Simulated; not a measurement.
# Sr2H2I2, a composed functional: a self-consistent calculation at fixed positions

Program: an electronic-structure code (development build), plane waves with its own PAW datasets. The cell is strained, with displaced atoms. It was generated, and needn't be a real material.

## Input

Lengths are in Å, energies in eV and positions fractional. Keys for the starting density, mixing and convergence are left out.

```yaml
crystal:
  lattice:
    - [4.275781, 0.069816, 0.055749]
    - [0.069816, 4.349048, 0.028242]
    - [0.107774, 0.054598, 8.431666]
  atoms:
    - { symbol: Sr, position: [0.001762, 0.519503, 0.198383] }
    - { symbol: Sr, position: [0.499602, 0.001269, 0.803671] }
    - { symbol: H, position: [0.984623, 0.996382, 0.006371] }
    - { symbol: H, position: [0.505741, 0.507945, 0.000791] }
    - { symbol: I, position: [0.994224, 0.498671, 0.697698] }
    - { symbol: I, position: [0.515796, 0.990185, 0.296671] }
kpoints:
  mp_grid: { grid: [3, 3, 1], shift: [0, 0, 0] }
magnetization:
  spin_polarized: false
scf:
  occupations: { method: gaussian, width: 0.0286 }
hamiltonian:
  pseudopotentials: { kind: paw }
  xc:
    exchange: hjs_pbesol
    correlation: pbesol
    exx: { coeff: 0.305, omega: 0.233 }
basis:
  ecutwfc: 420
```

## Result

The hybrid ran on the mesh above. Its free energy and density were then corrected to a 4×4×2 mesh, by adding the change that a PBEsol run showed between the two meshes.

- Free energy: -21993.1654 eV per cell, -3665.5276 eV per atom (its zero depends on the PAW datasets)
- Valence electrons: 56
- k-points at the start of the run: 5
- Spin: not polarised

Electrons near each atom are the smooth valence density's integral over a sphere (radii in Å: Sr 1.40, H 0.66, I 1.40). The spheres may overlap, only waves up to 11 Å⁻¹ are summed, and the values aren't ionic charges.

| Atom | Electrons |
|---|---|
| Sr 1 | 8.01 |
| Sr 2 | 7.99 |
| H 3 | 0.60 |
| H 4 | 0.60 |
| I 5 | 15.22 |
| I 6 | 15.23 |

Long-wave Fourier components of the smooth valence density, as its integral over the cell times exp(-iG·r), in electrons:

| h k l | d, Å | Re | Im |
|---|---|---|---|
| 0 0 1 | 8.429 | -1.84 | -0.26 |
| 0 1 0 | 4.347 | 0.02 | 1.53 |
| 1 0 0 | 4.273 | 0.06 | 1.79 |
| 0 0 2 | 4.215 | -28.8 | -0.69 |
| 0 1 1 | 3.883 | 2.07 | -12.1 |
| 1 0 1 | 3.851 | 0.20 | 11.6 |
| 0 1 -1 | 3.844 | -1.06 | 12.2 |
| 1 0 -1 | 3.773 | -1.18 | -12.3 |
| 1 1 0 | 3.098 | -28.7 | 0.61 |
| 0 1 2 | 3.045 | -0.40 | 16.9 |
| 1 0 2 | 3.040 | -0.05 | -18.8 |
| 0 1 -2 | 3.007 | -0.32 | -18.3 |
| 1 -1 0 | 3.000 | -27.6 | 0.85 |
| 1 0 -2 | 2.963 | 0.65 | 16.3 |

This state isn't known to be the ground state.
